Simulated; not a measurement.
# Sb8Si6, PBE: a self-consistent calculation at fixed positions

Program: an electronic-structure code (development build), plane waves with its own PAW datasets. The cell is a known structure type with other elements put in, then strained and with its atoms displaced. It was generated, and needn't be a real material.

## Input

Lengths are in Å, energies in eV and positions fractional. Keys for the starting density, mixing and convergence are left out.

```yaml
crystal:
  lattice:
    - [-4.240603, 4.286849, 4.38037]
    - [4.260761, -4.288042, 4.40172]
    - [4.293717, 4.341156, -4.381562]
  atoms:
    - { symbol: Sb, position: [0.128067, 0.175689, 0.130742] }
    - { symbol: Sb, position: [0.801541, 0.522635, 0.987435] }
    - { symbol: Sb, position: [0.552184, 0.01819, 0.378177] }
    - { symbol: Sb, position: [0.969408, 0.851895, 0.513002] }
    - { symbol: Sb, position: [0.30358, 0.455156, 0.9961] }
    - { symbol: Sb, position: [0.590745, 0.606605, 0.63477] }
    - { symbol: Sb, position: [0.007876, 0.352248, 0.51695] }
    - { symbol: Sb, position: [0.530027, 0.029572, 0.86233] }
    - { symbol: Si, position: [0.224624, 0.576407, 0.347538] }
    - { symbol: Si, position: [0.385918, 0.334752, 0.647366] }
    - { symbol: Si, position: [0.740599, 0.833098, 0.10722] }
    - { symbol: Si, position: [0.135048, 0.741032, 0.869273] }
    - { symbol: Si, position: [0.598416, 0.374849, 0.220593] }
    - { symbol: Si, position: [0.900806, 0.154051, 0.74183] }
kpoints:
  mp_grid: { grid: [3, 3, 3], shift: [0.5, 0.0, 0.5] }
magnetization:
  spin_polarized: false
scf:
  occupations: { method: fermi_dirac }
  lower_state_search: "off"
hamiltonian:
  pseudopotentials: { kind: paw }
  xc: pbe
basis:
  ecutwfc: 420
```

## Result

- Free energy: -55681.1873 eV per cell, -3977.2277 eV per atom (its zero depends on the PAW datasets)
- Energy extrapolated to zero smearing: -55681.0503 eV per cell
- Valence electrons: 144
- k-points at the start of the run: 14
- Spin: not polarised

Electrons near each atom are the smooth valence density's integral over a sphere (radii in Å: Sb 1.40, Si 1.40). The spheres may overlap, only waves up to 11 Å⁻¹ are summed, and the values aren't ionic charges.

| Atom | Electrons |
|---|---|
| Sb 1 | 13.13 |
| Sb 2 | 13.19 |
| Sb 3 | 12.96 |
| Sb 4 | 13.00 |
| Sb 5 | 13.24 |
| Sb 6 | 13.35 |
| Sb 7 | 13.12 |
| Sb 8 | 12.95 |
| Si 9 | 3.16 |
| Si 10 | 3.56 |
| Si 11 | 3.19 |
| Si 12 | 2.91 |
| Si 13 | 3.09 |
| Si 14 | 3.40 |

Long-wave Fourier components of the smooth valence density, as its integral over the cell times exp(-iG·r), in electrons:

| h k l | d, Å | Re | Im |
|---|---|---|---|
| 0 1 -1 | 6.155 | -2.02 | -2.01 |
| 1 0 0 | 6.154 | -1.40 | 5.42 |
| 0 1 0 | 6.142 | -7.20 | -9.27 |
| 1 0 -1 | 6.113 | -0.81 | -1.17 |
| 0 0 1 | 6.112 | 0.57 | 5.18 |
| 1 -1 0 | 6.037 | 8.72 | 8.89 |
| 1 1 -1 | 4.391 | -8.54 | -7.10 |
| 1 -1 1 | 4.314 | 5.68 | -5.25 |
| 1 -1 -1 | 4.277 | -0.11 | -4.36 |
| 1 1 0 | 3.571 | -21.5 | -4.07 |
| 1 1 -2 | 3.561 | 18.0 | 19.1 |
| 0 2 -1 | 3.557 | 12.8 | -19.5 |
| 2 0 -1 | 3.545 | -31.9 | 0.32 |
| 1 0 1 | 3.545 | -16.0 | -17.1 |

This state isn't known to be the ground state.
